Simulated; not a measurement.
# Nb2Bi2Rb2, a composed functional: a self-consistent calculation at fixed positions

Program: an electronic-structure code (development build), plane waves with its own PAW datasets. The cell is a known structure type with other elements put in, at an estimated volume. It was generated, and needn't be a real material.

## Input

Lengths are in Å, energies in eV and positions fractional. Keys for the starting density, mixing and convergence are left out.

```yaml
crystal:
  lattice:
    - [0.0, 0.0, 5.641118]
    - [4.050934, 0.0, 0.0]
    - [2.025467, 7.213751, -2.820559]
  atoms:
    - { symbol: Nb, position: [0.6188, 0.8812, 0.2376] }
    - { symbol: Nb, position: [0.3812, 0.1188, 0.7624] }
    - { symbol: Bi, position: [0.221, 0.5, 0.0] }
    - { symbol: Bi, position: [0.779, 0.5, 0.0] }
    - { symbol: Rb, position: [0.211, 0.789, 0.422] }
    - { symbol: Rb, position: [0.789, 0.211, 0.578] }
kpoints:
  mp_grid: { grid: [2, 3, 2], shift: [0, 0, 0] }
magnetization:
  spin_polarized: false
scf:
  occupations: { method: fermi_dirac, width: 0.0211 }
hamiltonian:
  pseudopotentials: { kind: paw }
  xc: { preset: r2scan0, exx: 0.18 }
basis:
  ecutwfc: 500
```

## Result

The hybrid ran on the mesh above. Its free energy and density were then corrected to a 4×5×3 mesh, by adding the change that an r2SCAN run showed between the two meshes.

- Free energy: -40489.7699 eV per cell, -6748.2950 eV per atom (its zero depends on the PAW datasets)
- Valence electrons: 74
- k-points at the start of the run: 6
- Spin: not polarised

Electrons near each atom are the smooth valence density's integral over a sphere (radii in Å: Nb 1.40, Bi 1.40, Rb 1.40). The spheres may overlap, only waves up to 11 Å⁻¹ are summed, and the values aren't ionic charges.

| Atom | Electrons |
|---|---|
| Nb 1 | 11.18 |
| Nb 2 | 11.18 |
| Bi 3 | 13.12 |
| Bi 4 | 13.12 |
| Rb 5 | 7.60 |
| Rb 6 | 7.60 |

Long-wave Fourier components of the smooth valence density, as its integral over the cell times exp(-iG·r), in electrons:

| h k l | d, Å | Re | Im |
|---|---|---|---|
| 0 0 1 | 7.214 | 14.9 | 0.00 |
| 1 0 0 | 5.254 | -7.58 | 0.00 |
| 1 0 -1 | 5.254 | -7.58 | 0.00 |
| 0 1 0 | 3.900 | -4.69 | 0.00 |
| 0 1 1 | 3.900 | -4.68 | 0.00 |
| 1 0 1 | 3.660 | 6.64 | 0.00 |
| 1 0 -2 | 3.660 | 6.64 | 0.00 |
| 0 0 2 | 3.607 | 8.29 | 0.00 |
| 1 1 0 | 3.290 | -8.74 | 0.00 |
| 1 -1 -1 | 3.290 | -8.73 | 0.00 |
| 0 1 2 | 3.098 | -30.5 | 0.00 |
| 0 1 -1 | 3.098 | -30.5 | 0.00 |
| 1 1 1 | 2.994 | -11.2 | 0.00 |
| 1 1 -1 | 2.994 | -11.2 | 0.00 |

This state isn't known to be the ground state.
